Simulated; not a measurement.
# Dy2S4Rb2, r2SCAN +U: a self-consistent calculation at fixed positions

Program: an electronic-structure code (development build), plane waves with its own PAW datasets. The cell is strained, with displaced atoms. It was generated, and needn't be a real material. It carries a charge of +1 e.

## Input

Lengths are in Å, energies in eV and positions fractional. Keys for the starting density, mixing and convergence are left out.

```yaml
crystal:
  lattice:
    - [6.195951, 3.708925, 0.000666]
    - [-2.037719, 3.661124, -0.042376]
    - [0.026637, -2.517308, 7.682267]
  atoms:
    - { symbol: Dy, position: [0.224153, 0.761595, 0.489884], spin: 5.0 }
    - { symbol: Dy, position: [0.769204, 0.2633, 0.524531], spin: 5.0 }
    - { symbol: S, position: [0.102984, 0.327472, 0.685223], spin: 0.0 }
    - { symbol: S, position: [0.600715, 0.848948, 0.700528], spin: 0.0 }
    - { symbol: S, position: [0.385426, 0.132618, 0.318532], spin: 0.0 }
    - { symbol: S, position: [0.861549, 0.634518, 0.292994], spin: 0.0 }
    - { symbol: Rb, position: [0.986968, 0.992001, 0.996278], spin: 0.0 }
    - { symbol: Rb, position: [0.498358, 0.473494, 0.994178], spin: 0.0 }
kpoints:
  mp_grid: { grid: [3, 5, 3], shift: [0.0, 0.0, 0.0] }
magnetization:
  spin_polarized: true
scf:
  occupations: { method: fermi_dirac }
hamiltonian:
  pseudopotentials: { kind: paw }
  xc: r2scan
  hubbard:
    projectors: all-electron-ortho-atomic
    sites: [{ species: Dy, l: f, u: 5.13, j: 0.42 }]
total_charge: 1
basis:
  ecutwfc: 500
```

## Result

- Free energy: -31437.3376 eV per cell, -3929.6672 eV per atom (its zero depends on the PAW datasets)
- Energy extrapolated to zero smearing: -31437.2681 eV per cell
- Valence electrons: 81
- k-points at the start of the run: 23
- Spin: collinear
- Total spin moment of the cell: about 9.2 μB

Electrons near each atom are the smooth valence density's integral over a sphere (radii in Å: Dy 1.40, S 1.32, Rb 1.40). The spheres may overlap, only waves up to 11 Å⁻¹ are summed, and the values aren't ionic charges. The spin moments are the program's own, from other spheres that don't overlap.

| Atom | Electrons | Spin moment, μB |
|---|---|---|
| Dy 1 | 17.53 | 5.00 |
| Dy 2 | 17.56 | 4.99 |
| S 3 | 5.40 | -0.08 |
| S 4 | 5.24 | -0.23 |
| S 5 | 5.22 | -0.26 |
| S 6 | 5.26 | -0.14 |
| Rb 7 | 7.45 | -0.01 |
| Rb 8 | 7.46 | -0.01 |

Long-wave Fourier components of the smooth valence density, as the integral over the cell of the density times exp(-iG·r), in electrons:

| h k l | d, Å | Re | Im |
|---|---|---|---|
| 0 0 1 | 7.660 | -28.0 | 2.06 |
| 1 0 0 | 7.131 | 4.39 | 1.17 |
| 1 0 -1 | 5.675 | -1.44 | 1.03 |
| 1 0 1 | 4.858 | -7.07 | 1.27 |
| 0 1 -1 | 4.060 | -3.80 | -0.25 |
| 0 1 0 | 4.018 | 0.39 | -0.91 |
| 0 0 2 | 3.830 | 27.5 | -2.06 |
| 1 1 -1 | 3.636 | -15.7 | 2.02 |
| 1 0 -2 | 3.615 | -2.01 | 0.47 |
| 2 0 0 | 3.566 | -14.6 | 0.02 |
| 1 -1 0 | 3.521 | -16.1 | -3.29 |
| 1 1 0 | 3.480 | 23.9 | -2.23 |
| 2 0 -1 | 3.442 | 23.8 | 1.00 |
| 1 -1 1 | 3.429 | 23.5 | 1.17 |

This state isn't known to be the ground state. An open f shell has many self-consistent states, and a run often ends in a higher one.
